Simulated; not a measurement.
# InKSe2, r2SCAN: a self-consistent calculation at fixed positions

Program: an electronic-structure code (development build), plane waves with its own PAW datasets. The cell is a known structure type with other elements put in, at an estimated volume. It was generated, and needn't be a real material.

## Input

Lengths are in Å, energies in eV and positions fractional. Keys for the starting density, mixing and convergence are left out.

```yaml
crystal:
  lattice:
    - [2.068552, 3.582832, 0.0]
    - [-2.068552, 3.582832, 0.0]
    - [0.0, -2.388555, 7.378281]
  atoms:
    - { symbol: In, position: [0.0, 0.0, 0.0] }
    - { symbol: K, position: [0.5, 0.5, 0.5] }
    - { symbol: Se, position: [0.73773, 0.73773, 0.21319] }
    - { symbol: Se, position: [0.26227, 0.26227, 0.78681] }
kpoints:
  mp_grid: { grid: [5, 5, 3], shift: [0.5, 0.5, 0.0] }
magnetization:
  spin_polarized: false
scf:
  occupations: { method: fermi_dirac, width: 0.0561 }
  lower_state_search: "off"
hamiltonian:
  pseudopotentials: { kind: paw }
  xc: r2scan
basis:
  ecutwfc: 500
```

## Result

- Free energy: -18114.6831 eV per cell, -4528.6708 eV per atom (its zero depends on the PAW datasets)
- Energy extrapolated to zero smearing: -18114.6831 eV per cell
- Valence electrons: 54
- k-points at the start of the run: 24
- Spin: not polarised

Electrons near each atom are the smooth valence density's integral over a sphere (radii in Å: In 1.40, K 1.40, Se 1.40). The spheres may overlap, only waves up to 11 Å⁻¹ are summed, and the values aren't ionic charges.

| Atom | Electrons |
|---|---|
| In 1 | 11.20 |
| K 2 | 7.92 |
| Se 3 | 15.03 |
| Se 4 | 15.03 |

Long-wave Fourier components of the smooth valence density, as the integral over the cell of the density times exp(-iG·r), in electrons:

| h k l | d, Å | Re | Im |
|---|---|---|---|
| 0 0 1 | 7.378 | 10.5 | 0.00 |
| 0 0 2 | 3.689 | -7.39 | 0.00 |
| 0 1 0 | 3.537 | 0.88 | 0.00 |
| 1 1 -1 | 3.537 | 0.88 | 0.00 |
| 1 0 0 | 3.537 | 0.88 | 0.00 |
| 0 1 -1 | 3.409 | -9.48 | 0.00 |
| 1 1 0 | 3.409 | -9.48 | 0.00 |
| 1 0 -1 | 3.409 | -9.48 | 0.00 |
| 0 1 1 | 3.007 | 33.4 | 0.00 |
| 1 1 -2 | 3.007 | 33.4 | 0.00 |
| 1 0 1 | 3.007 | 33.4 | 0.00 |
| 0 1 -2 | 2.785 | -5.47 | 0.00 |
| 1 1 1 | 2.785 | -5.47 | 0.00 |
| 1 0 -2 | 2.785 | -5.47 | 0.00 |

This state isn't known to be the ground state.
